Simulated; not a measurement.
# Dy4Ge4Al2Ga, PBEsol: a self-consistent calculation at fixed positions

Program: an electronic-structure code (development build), plane waves with its own PAW datasets. The cell is a crystal's, with a point defect. It was generated, and needn't be a real material.

## Input

Lengths are in Å, energies in eV and positions fractional. Keys for the starting density, mixing and convergence are left out.

```yaml
crystal:
  lattice:
    - [7.297382, -0.001721, 0.000816]
    - [-0.001721, 7.303313, 0.001732]
    - [0.000499, 0.001059, 4.468703]
  atoms:
    - { symbol: Dy, position: [0.192731, 0.67888, 0.49241] }
    - { symbol: Dy, position: [0.321921, 0.171619, 0.503748] }
    - { symbol: Dy, position: [0.826164, 0.331484, 0.502184] }
    - { symbol: Dy, position: [0.679316, 0.822142, 0.50422] }
    - { symbol: Ge, position: [0.619141, 0.129115, 0.015697] }
    - { symbol: Ge, position: [0.886882, 0.643588, 0.991667] }
    - { symbol: Ge, position: [0.371095, 0.871806, 0.987008] }
    - { symbol: Ge, position: [0.137743, 0.378189, 0.019302] }
    - { symbol: Al, position: [0.997437, 0.988666, 0.987917] }
    - { symbol: Al, position: [0.48846, 0.505146, 0.013593] }
    - { symbol: Ga, position: [0.000331, 0.056901, 0.396056] }
kpoints:
  mp_grid: { grid: [3, 3, 4], shift: [0.0, 0.0, 0.5] }
magnetization:
  spin_polarized: false
scf:
  occupations: { method: gaussian, width: 0.0178 }
  lower_state_search: "off"
hamiltonian:
  pseudopotentials: { kind: paw }
  xc: pbesol
basis:
  ecutwfc: 420
```

## Result

- Free energy: -63779.6770 eV per cell, -5798.1525 eV per atom (its zero depends on the PAW datasets)
- Energy extrapolated to zero smearing: -63779.6534 eV per cell
- Valence electrons: 155
- k-points at the start of the run: 18
- Spin: not polarised

Electrons near each atom are the smooth valence density's integral over a sphere (radii in Å: Dy 1.40, Ge 1.40, Al 1.40, Ga 1.40). The spheres may overlap, only waves up to 11 Å⁻¹ are summed, and the values aren't ionic charges.

| Atom | Electrons |
|---|---|
| Dy 1 | 17.92 |
| Dy 2 | 18.02 |
| Dy 3 | 18.03 |
| Dy 4 | 17.91 |
| Ge 5 | 12.92 |
| Ge 6 | 12.96 |
| Ge 7 | 12.96 |
| Ge 8 | 12.94 |
| Al 9 | 2.63 |
| Al 10 | 1.83 |
| Ga 11 | 12.80 |

Long-wave Fourier components of the smooth valence density, as its integral over the cell times exp(-iG·r), in electrons:

| h k l | d, Å | Re | Im |
|---|---|---|---|
| 0 1 0 | 7.303 | 11.7 | -1.99 |
| 1 0 0 | 7.297 | 10.9 | -2.97 |
| 1 -1 0 | 5.163 | -22.0 | 3.64 |
| 1 1 0 | 5.161 | -22.1 | -2.68 |
| 0 0 1 | 4.469 | -22.8 | -7.40 |
| 0 1 1 | 3.813 | -11.2 | -1.33 |
| 1 0 1 | 3.811 | -8.44 | -7.83 |
| 0 1 -1 | 3.811 | -2.82 | 8.04 |
| 1 0 -1 | 3.811 | -6.62 | 5.80 |
| 0 2 0 | 3.652 | -26.8 | -5.88 |
| 2 0 0 | 3.649 | -24.9 | 2.61 |
| 1 -1 -1 | 3.379 | -18.3 | 0.77 |
| 1 1 1 | 3.379 | -14.8 | 1.99 |
| 1 -1 1 | 3.379 | -10.6 | -8.38 |

This state isn't known to be the ground state.
